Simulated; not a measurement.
# O4Sn2, r2SCAN: a self-consistent calculation at fixed positions

Program: an electronic-structure code (development build), plane waves with its own PAW datasets. The cell is strained, with displaced atoms. It was generated, and needn't be a real material.

## Input

Lengths are in Å, energies in eV and positions fractional. Keys for the starting density, mixing and convergence are left out.

```yaml
crystal:
  lattice:
    - [4.868976, -0.016245, -0.043597]
    - [-0.016245, 4.80847, -0.073753]
    - [-0.029333, -0.049623, 3.253586]
  atoms:
    - { symbol: O, position: [0.30344, 0.30801, 0.986257] }
    - { symbol: O, position: [0.202379, 0.810436, 0.490147] }
    - { symbol: O, position: [0.694522, 0.68601, 0.003867] }
    - { symbol: O, position: [0.812286, 0.198061, 0.499046] }
    - { symbol: Sn, position: [0.995178, 0.996241, 0.995296] }
    - { symbol: Sn, position: [0.503789, 0.512995, 0.485361] }
kpoints:
  mp_grid: { grid: [4, 4, 6], shift: [0.0, 0.5, 0.0] }
magnetization:
  spin_polarized: false
scf:
  occupations: { method: fermi_dirac, width: 0.0379 }
  lower_state_search: "off"
hamiltonian:
  pseudopotentials: { kind: paw }
  xc: r2scan
basis:
  ecutwfc: 500
```

## Result

- Free energy: -14352.1700 eV per cell, -2392.0283 eV per atom (its zero depends on the PAW datasets)
- Energy extrapolated to zero smearing: -14352.1700 eV per cell
- Valence electrons: 52
- k-points at the start of the run: 48
- Spin: not polarised

Electrons near each atom are the smooth valence density's integral over a sphere (radii in Å: O 0.95, Sn 1.40). The spheres may overlap, only waves up to 11 Å⁻¹ are summed, and the values aren't ionic charges.

| Atom | Electrons |
|---|---|
| O 1 | 5.73 |
| O 2 | 5.76 |
| O 3 | 5.80 |
| O 4 | 5.75 |
| Sn 5 | 12.44 |
| Sn 6 | 12.51 |

Long-wave Fourier components of the smooth valence density, as its integral over the cell times exp(-iG·r), in electrons:

| h k l | d, Å | Re | Im |
|---|---|---|---|
| 1 0 0 | 4.868 | 0.03 | 0.35 |
| 0 1 0 | 4.807 | -0.28 | 0.90 |
| 1 -1 0 | 3.433 | 19.8 | 0.60 |
| 1 1 0 | 3.408 | 19.9 | -1.32 |
| 0 0 1 | 3.252 | 0.03 | -0.56 |
| 0 1 -1 | 2.733 | 7.95 | -1.08 |
| 1 0 -1 | 2.727 | 8.83 | -0.54 |
| 1 0 1 | 2.682 | 9.14 | 0.90 |
| 0 1 1 | 2.656 | 9.14 | 0.32 |
| 2 0 0 | 2.434 | 1.64 | 0.54 |
| 0 2 0 | 2.403 | 2.03 | -0.68 |
| 1 1 -1 | 2.394 | -12.8 | 2.28 |
| 1 -1 1 | 2.372 | 13.2 | -0.52 |
| 1 -1 -1 | 2.350 | 13.3 | -0.56 |

This state isn't known to be the ground state.
